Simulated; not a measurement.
# K2Se4Nb2, revPBE0: a self-consistent calculation at fixed positions

Program: an electronic-structure code (development build), plane waves with its own PAW datasets. The cell is strained, with displaced atoms. It was generated, and needn't be a real material.

## Input

Lengths are in Å, energies in eV and positions fractional. Keys for the starting density, mixing and convergence are left out.

```yaml
crystal:
  lattice:
    - [3.461056, 0.045324, 0.044131]
    - [-1.691276, 2.994673, -0.086253]
    - [0.21609, -0.362918, 16.677401]
  atoms:
    - { symbol: K, position: [0.077454, 0.075656, 0.005635] }
    - { symbol: K, position: [0.988305, 0.031404, 0.506169] }
    - { symbol: Se, position: [0.449796, 0.735305, 0.149764] }
    - { symbol: Se, position: [0.629329, 0.349, 0.658707] }
    - { symbol: Se, position: [0.293592, 0.662841, 0.34649] }
    - { symbol: Se, position: [0.715765, 0.367143, 0.844104] }
    - { symbol: Nb, position: [0.003405, 0.878576, 0.259405] }
    - { symbol: Nb, position: [0.073019, 0.078657, 0.748929] }
kpoints:
  mp_grid: { grid: [4, 4, 1], shift: [0, 0, 0] }
magnetization:
  spin_polarized: false
scf:
  occupations: { method: fermi_dirac, width: 0.0357 }
hamiltonian:
  pseudopotentials: { kind: paw }
  xc: revpbe0
total_charge: 1
basis:
  ecutwfc: 420
```

## Result

The hybrid ran on the mesh above. Its free energy and density were then corrected to a 6×6×1 mesh, by adding the change that a revPBE run showed between the two meshes.

- Free energy: -34108.4110 eV per cell, -4263.5514 eV per atom (its zero depends on the PAW datasets)
- Valence electrons: 107
- k-points at the start of the run: 10
- Spin: not polarised

Electrons near each atom are the smooth valence density's integral over a sphere (radii in Å: K 1.40, Se 1.40, Nb 1.40). The spheres may overlap, only waves up to 11 Å⁻¹ are summed, and the values aren't ionic charges.

| Atom | Electrons |
|---|---|
| K 1 | 7.87 |
| K 2 | 7.86 |
| Se 3 | 15.13 |
| Se 4 | 15.41 |
| Se 5 | 15.54 |
| Se 6 | 15.26 |
| Nb 7 | 11.57 |
| Nb 8 | 11.55 |

Long-wave Fourier components of the smooth valence density, as its integral over the cell times exp(-iG·r), in electrons:

| h k l | d, Å | Re | Im |
|---|---|---|---|
| 0 0 1 | 16.662 | -0.28 | 0.71 |
| 0 0 2 | 8.331 | -29.3 | -0.02 |
| 0 0 3 | 5.554 | 2.44 | -3.02 |
| 0 0 4 | 4.165 | -8.15 | -4.05 |
| 0 0 5 | 3.332 | -4.80 | 0.97 |
| 1 0 0 | 3.036 | -0.77 | -0.47 |
| 0 1 0 | 3.014 | -0.06 | 1.38 |
| 0 1 -1 | 2.989 | -37.1 | 4.62 |
| 1 0 1 | 2.987 | -26.7 | 4.85 |
| 1 0 -1 | 2.986 | 21.4 | 1.01 |
| 1 -1 0 | 2.966 | 3.10 | -4.18 |
| 0 1 1 | 2.944 | 39.1 | -4.96 |
| 1 -1 1 | 2.943 | 26.5 | 4.52 |
| 1 -1 -1 | 2.898 | -25.7 | -1.56 |

This state isn't known to be the ground state.
